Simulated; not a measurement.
# TeO3H6, PBE: a self-consistent calculation at fixed positions

Program: an electronic-structure code (development build), plane waves with its own PAW datasets. The system is an isolated atom, molecule or cluster in a periodic box.

## Input

Lengths are in Å, energies in eV and positions fractional. Keys for the starting density, mixing and convergence are left out.

```yaml
crystal:
  lattice:
    - [12.057165, 0.0, 0.0]
    - [0.0, 11.658392, 0.0]
    - [0.0, 0.0, 12.530826]
  atoms:
    - { symbol: Te, position: [0.539010037, 0.52008493, 0.498603822] }
    - { symbol: O, position: [0.594277061, 0.585231023, 0.634085022] }
    - { symbol: H, position: [0.65033785, 0.53792297, 0.683524366] }
    - { symbol: H, position: [0.571911771, 0.659841492, 0.663680279] }
    - { symbol: O, position: [0.40686877, 0.419663141, 0.508438154] }
    - { symbol: H, position: [0.398835592, 0.340158508, 0.512038888] }
    - { symbol: H, position: [0.328908252, 0.452037565, 0.495001815] }
    - { symbol: O, position: [0.61403659, 0.544166779, 0.369983756] }
    - { symbol: H, position: [0.671091748, 0.501046336, 0.328737774] }
    - { symbol: H, position: [0.595194204, 0.612489864, 0.316475634] }
kpoints:
  mp_grid: { grid: [1, 1, 1], shift: [0.0, 0.0, 0.0] }
magnetization:
  spin_polarized: false
scf:
  occupations: { method: fermi_dirac, width: 0.0939 }
  lower_state_search: "off"
hamiltonian:
  pseudopotentials: { kind: paw }
  xc: pbe
basis:
  ecutwfc: 420
```

## Result

- Free energy: -8768.7543 eV per cell, -876.8754 eV per atom (its zero depends on the PAW datasets)
- Energy extrapolated to zero smearing: -8768.6242 eV per cell
- Valence electrons: 40
- k-points at the start of the run: 1
- Spin: not polarised

Electrons near each atom are the smooth valence density's integral over a sphere (radii in Å: Te 1.40, O 0.95, H 0.66). The spheres may overlap, only waves up to 11 Å⁻¹ are summed, and the values aren't ionic charges.

| Atom | Electrons |
|---|---|
| Te 1 | 14.72 |
| O 2 | 5.98 |
| H 3 | 0.81 |
| H 4 | 0.99 |
| O 5 | 6.06 |
| H 6 | 1.13 |
| H 7 | 0.90 |
| O 8 | 6.03 |
| H 9 | 0.96 |
| H 10 | 0.82 |

Long-wave Fourier components of the smooth valence density, as its integral over the cell times exp(-iG·r), in electrons:

| h k l | d, Å | Re | Im |
|---|---|---|---|
| 0 0 1 | 12.531 | -32.8 | 0.29 |
| 1 0 0 | 12.057 | -33.0 | 8.82 |
| 0 1 0 | 11.658 | -35.5 | 4.30 |
| 1 0 1 | 8.688 | 28.3 | -5.62 |
| 1 0 -1 | 8.688 | 26.9 | -4.29 |
| 0 1 1 | 8.536 | 28.3 | -1.48 |
| 0 1 -1 | 8.536 | 30.5 | -2.21 |
| 1 1 0 | 8.381 | 23.3 | -11.9 |
| 1 -1 0 | 8.381 | 35.5 | -4.55 |
| 1 1 1 | 6.966 | -20.2 | 6.03 |
| 1 1 -1 | 6.966 | -20.3 | 7.20 |
| 1 -1 1 | 6.966 | -31.4 | 3.89 |
| 1 -1 -1 | 6.966 | -27.6 | 2.33 |
| 0 0 2 | 6.265 | 18.2 | -0.46 |

This state isn't known to be the ground state.
